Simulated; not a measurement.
# RhLiO2FeAlF5, PBE: a self-consistent calculation at fixed positions

Program: an electronic-structure code (development build), plane waves with its own PAW datasets. The cell is a stack of two films. It was generated, and needn't be a real material.

## Input

Lengths are in Å, energies in eV and positions fractional. Keys for the starting density, mixing and convergence are left out.

```yaml
crystal:
  lattice:
    - [3.2902, 0.026055, -0.009238]
    - [1.683464, 4.863263, 0.120076]
    - [-0.023758, 0.217791, 8.593589]
  atoms:
    - { symbol: Rh, position: [0.882245, 0.260286, 0.178041], spin: 1.0 }
    - { symbol: Li, position: [0.600198, 0.767618, 0.03791] }
    - { symbol: O, position: [0.491261, 0.988889, 0.254319] }
    - { symbol: O, position: [0.236155, 0.528385, 0.104333] }
    - { symbol: Fe, position: [0.498968, 0.296762, 0.410492], spin: -4.0 }
    - { symbol: Al, position: [0.208724, 0.899723, 0.72059] }
    - { symbol: F, position: [0.09955, 0.177133, 0.854733] }
    - { symbol: F, position: [0.348278, 0.609441, 0.555658] }
    - { symbol: F, position: [0.72308, 0.901322, 0.714969] }
    - { symbol: F, position: [0.080286, 0.165892, 0.522876] }
    - { symbol: F, position: [0.371432, 0.674764, 0.903422] }
kpoints:
  mp_grid: { grid: [6, 4, 2], shift: [0.0, 0.5, 0.0] }
magnetization:
  spin_polarized: true
scf:
  occupations: { method: fermi_dirac }
hamiltonian:
  pseudopotentials: { kind: paw }
  xc: pbe
basis:
  ecutwfc: 420
```

## Result

- Free energy: -16803.0936 eV per cell, -1527.5540 eV per atom (its zero depends on the PAW datasets)
- Energy extrapolated to zero smearing: -16803.0495 eV per cell
- Valence electrons: 86
- k-points at the start of the run: 24
- Spin: collinear
- Total spin moment of the cell: about -4.0 μB

Electrons near each atom are the smooth valence density's integral over a sphere (radii in Å: Rh 1.40, Li 1.40, O 0.95, Fe 1.40, Al 1.40, F 0.96). The spheres may overlap, only waves up to 11 Å⁻¹ are summed, and the values aren't ionic charges. The spin moments are the program's own, from other spheres that don't overlap.

| Atom | Electrons | Spin moment, μB |
|---|---|---|
| Rh 1 | 16.09 | -0.28 |
| Li 2 | 4.57 | 0.00 |
| O 3 | 5.49 | -0.12 |
| O 4 | 5.44 | 0.38 |
| Fe 5 | 15.48 | -3.42 |
| Al 6 | 4.91 | 0.00 |
| F 7 | 6.73 | -0.01 |
| F 8 | 6.71 | -0.07 |
| F 9 | 6.92 | 0.00 |
| F 10 | 6.76 | -0.10 |
| F 11 | 6.79 | 0.05 |

Long-wave Fourier components of the smooth valence density, as its integral over the cell times exp(-iG·r), in electrons:

| h k l | d, Å | Re | Im |
|---|---|---|---|
| 0 0 1 | 8.585 | -3.94 | -10.7 |
| 0 1 0 | 4.845 | -0.09 | -20.2 |
| 0 1 1 | 4.315 | -22.1 | 15.2 |
| 0 0 2 | 4.293 | -0.01 | -0.94 |
| 0 1 -1 | 4.130 | 18.6 | 3.67 |
| 0 1 2 | 3.298 | -7.68 | 3.89 |
| 0 1 -2 | 3.134 | -18.7 | -0.31 |
| 1 1 0 | 3.131 | 11.1 | -2.78 |
| 1 0 0 | 3.100 | -7.51 | -5.75 |
| 1 1 1 | 2.951 | 0.93 | -14.4 |
| 1 0 -1 | 2.937 | 4.18 | -2.49 |
| 1 1 -1 | 2.931 | -3.10 | -9.13 |
| 1 0 1 | 2.895 | 15.1 | 4.77 |
| 0 0 3 | 2.862 | -18.9 | 0.31 |

This state isn't known to be the ground state.
